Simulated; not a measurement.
# N2Ti2I2, a composed functional: a self-consistent calculation at fixed positions

Program: an electronic-structure code (development build), plane waves with its own PAW datasets. The cell matches entry 1537488 of the Crystallography Open Database, at 0.984 times its volume per atom.

## Input

Lengths are in Å, energies in eV and positions fractional. Keys for the starting density, mixing and convergence are left out.

```yaml
crystal:
  lattice:
    - [3.919635, 0.0, 0.0]
    - [0.0, 3.495944, 0.0]
    - [0.0, 0.0, 8.906453]
  atoms:
    - { symbol: "N", position: [0.0, 0.0, 0.97], spin: 0.0 }
    - { symbol: "N", position: [0.5, 0.5, 0.03], spin: 0.0 }
    - { symbol: Ti, position: [0.0, 0.5, 0.08], spin: 1.0 }
    - { symbol: Ti, position: [0.5, 0.0, 0.92], spin: 1.0 }
    - { symbol: I, position: [0.0, 0.0, 0.315], spin: 0.0 }
    - { symbol: I, position: [0.5, 0.5, 0.685], spin: 0.0 }
kpoints:
  mp_grid: { grid: [3, 3, 1], shift: [0, 0, 0] }
magnetization:
  spin_polarized: true
scf:
  occupations: { method: fermi_dirac }
hamiltonian:
  pseudopotentials: { kind: paw }
  xc:
    exchange: pbe
    correlation: pbe
    exx: { coeff: 0.332, omega: 0.285 }
basis:
  ecutwfc: 420
```

## Result

The hybrid ran on the mesh above. Its free energy and density were then corrected to a 5×5×2 mesh, by adding the change that a PBE run showed between the two meshes.

- Free energy: -20811.1965 eV per cell, -3468.5327 eV per atom (its zero depends on the PAW datasets)
- Valence electrons: 68
- k-points at the start of the run: 4
- Spin: collinear, with every site's spin moment under 0.01 μB

Electrons near each atom are the smooth valence density's integral over a sphere (radii in Å: N 1.02, Ti 1.40, I 1.40). The spheres may overlap, only waves up to 11 Å⁻¹ are summed, and the values aren't ionic charges.

| Atom | Electrons |
|---|---|
| N 1 | 5.08 |
| N 2 | 5.08 |
| Ti 3 | 11.51 |
| Ti 4 | 11.51 |
| I 5 | 15.21 |
| I 6 | 15.21 |

Long-wave Fourier components of the smooth valence density, as its integral over the cell times exp(-iG·r), in electrons:

| h k l | d, Å | Re | Im |
|---|---|---|---|
| 0 0 1 | 8.906 | 16.3 | 0.00 |
| 0 0 2 | 4.453 | -0.33 | 0.00 |
| 1 0 1 | 3.588 | 0.00 | -27.6 |
| 1 0 -1 | 3.588 | 0.00 | 27.6 |
| 0 1 1 | 3.254 | 0.00 | -11.2 |
| 0 1 -1 | 3.254 | 0.00 | 11.2 |
| 0 0 3 | 2.969 | 25.7 | 0.00 |
| 1 0 2 | 2.942 | 0.00 | 5.06 |
| 1 0 -2 | 2.942 | 0.00 | -5.06 |
| 0 1 2 | 2.750 | 0.00 | 27.2 |
| 0 1 -2 | 2.750 | 0.00 | -27.2 |
| 1 1 0 | 2.609 | 11.3 | 0.00 |
| 1 -1 0 | 2.609 | 11.3 | 0.00 |
| 1 1 1 | 2.504 | -11.6 | 0.00 |

This state isn't known to be the ground state.
